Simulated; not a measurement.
# Na2N4P2, r2SCAN: a self-consistent calculation at fixed positions

Program: an electronic-structure code (development build), plane waves with its own PAW datasets. The cell matches entry 1537232 of the Crystallography Open Database, at 1.034 times its volume per atom.

## Input

Lengths are in Å, energies in eV and positions fractional. Keys for the starting density, mixing and convergence are left out.

```yaml
crystal:
  lattice:
    - [-2.514282, 2.514282, 3.527611]
    - [2.514282, -2.514282, 3.527611]
    - [2.514282, 2.514282, -3.527611]
  atoms:
    - { symbol: Na, position: [0.5, 0.5, 0.0] }
    - { symbol: Na, position: [0.25, 0.75, 0.5] }
    - { symbol: "N", position: [0.375, 0.2489, 0.3739] }
    - { symbol: "N", position: [0.7511, 0.125, 0.1261] }
    - { symbol: "N", position: [0.875, 0.0011, 0.6261] }
    - { symbol: "N", position: [0.9989, 0.625, 0.8739] }
    - { symbol: P, position: [0.0, 0.0, 0.0] }
    - { symbol: P, position: [0.75, 0.25, 0.5] }
kpoints:
  mp_grid: { grid: [5, 5, 5], shift: [0.5, 0.5, 0.5] }
magnetization:
  spin_polarized: false
scf:
  occupations: { method: fermi_dirac }
  lower_state_search: "off"
hamiltonian:
  pseudopotentials: { kind: paw }
  xc: r2scan
total_charge: 2
basis:
  ecutwfc: 500
```

## Result

- Free energy: -6053.2404 eV per cell, -756.6550 eV per atom (its zero depends on the PAW datasets)
- Energy extrapolated to zero smearing: -6053.1238 eV per cell
- Valence electrons: 46
- k-points at the start of the run: 18
- Spin: not polarised

Electrons near each atom are the smooth valence density's integral over a sphere (radii in Å: Na 1.40, N 1.02, P 1.39). The spheres may overlap, only waves up to 11 Å⁻¹ are summed, and the values aren't ionic charges.

| Atom | Electrons |
|---|---|
| Na 1 | 8.30 |
| Na 2 | 8.30 |
| N 3 | 5.11 |
| N 4 | 5.11 |
| N 5 | 5.11 |
| N 6 | 5.11 |
| P 7 | 7.17 |
| P 8 | 7.17 |

Long-wave Fourier components of the smooth valence density, as its integral over the cell times exp(-iG·r), in electrons:

| h k l | d, Å | Re | Im |
|---|---|---|---|
| 0 1 0 | 4.095 | -0.78 | 0.78 |
| 0 1 -1 | 4.095 | -0.78 | -0.78 |
| 1 0 0 | 4.095 | -0.78 | -0.78 |
| 1 0 -1 | 4.095 | -0.78 | 0.78 |
| 1 -1 1 | 2.514 | 8.49 | 0.00 |
| 1 -1 -1 | 2.514 | 8.49 | 0.00 |
| 0 2 -1 | 2.504 | 14.2 | -8.17 |
| 1 1 0 | 2.504 | 14.2 | 8.17 |
| 1 1 -2 | 2.504 | 14.2 | 8.17 |
| 2 0 -1 | 2.504 | 14.2 | -8.17 |
| 0 1 1 | 2.143 | -10.8 | -4.21 |
| 0 1 -2 | 2.143 | -4.21 | 10.8 |
| 1 0 1 | 2.143 | -4.21 | 10.8 |
| 1 0 -2 | 2.143 | -10.8 | -4.21 |

This state isn't known to be the ground state.
